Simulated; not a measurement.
# F3ICa, a composed functional: a self-consistent calculation at fixed positions

Program: an electronic-structure code (development build), plane waves with its own PAW datasets. The cell is a known structure type with other elements put in, at an estimated volume. It was generated, and needn't be a real material.

## Input

Lengths are in Å, energies in eV and positions fractional. Keys for the starting density, mixing and convergence are left out.

```yaml
crystal:
  lattice:
    - [4.427909, 0.0, 0.0]
    - [0.0, 4.427909, 0.0]
    - [0.0, 0.0, 4.427909]
  atoms:
    - { symbol: F, position: [0.0, 0.5, 0.5] }
    - { symbol: F, position: [0.5, 0.0, 0.5] }
    - { symbol: F, position: [0.5, 0.5, 0.0] }
    - { symbol: I, position: [0.0, 0.0, 0.0] }
    - { symbol: Ca, position: [0.5, 0.5, 0.5] }
kpoints:
  mp_grid: { grid: [4, 4, 4], shift: [0.0, 0.0, 0.0] }
magnetization:
  spin_polarized: false
scf:
  occupations: { method: gaussian, width: 0.1595 }
  lower_state_search: "off"
hamiltonian:
  pseudopotentials: { kind: paw }
  xc:
    exchange: { pbe: { weight: 1.0, kappa: 1.047, mu: 0.2654 } }
    correlation: pbe
basis:
  ecutwfc: 420
```

## Result

- Free energy: -11835.1966 eV per cell, -2367.0393 eV per atom (its zero depends on the PAW datasets)
- Energy extrapolated to zero smearing: -11835.1445 eV per cell
- Valence electrons: 48
- k-points at the start of the run: 10
- Spin: not polarised

Electrons near each atom are the smooth valence density's integral over a sphere (radii in Å: F 0.96, I 1.40, Ca 1.40). The spheres may overlap, only waves up to 11 Å⁻¹ are summed, and the values aren't ionic charges.

| Atom | Electrons |
|---|---|
| F 1 | 6.67 |
| F 2 | 6.67 |
| F 3 | 6.67 |
| I 4 | 14.76 |
| Ca 5 | 8.72 |

Long-wave Fourier components of the smooth valence density, as its integral over the cell times exp(-iG·r), in electrons:

| h k l | d, Å | Re | Im |
|---|---|---|---|
| 0 0 1 | 4.428 | -0.73 | 0.00 |
| 0 1 0 | 4.428 | -0.73 | 0.00 |
| 1 0 0 | 4.428 | -0.73 | 0.00 |
| 0 1 1 | 3.131 | 10.6 | 0.00 |
| 0 1 -1 | 3.131 | 10.6 | 0.00 |
| 1 0 1 | 3.131 | 10.6 | 0.00 |
| 1 0 -1 | 3.131 | 10.6 | 0.00 |
| 1 1 0 | 3.131 | 10.6 | 0.00 |
| 1 -1 0 | 3.131 | 10.6 | 0.00 |
| 1 1 1 | 2.557 | 18.7 | 0.00 |
| 1 1 -1 | 2.557 | 18.7 | 0.00 |
| 1 -1 1 | 2.557 | 18.7 | 0.00 |
| 1 -1 -1 | 2.557 | 18.7 | 0.00 |
| 0 0 2 | 2.214 | 24.9 | 0.00 |

This state isn't known to be the ground state.
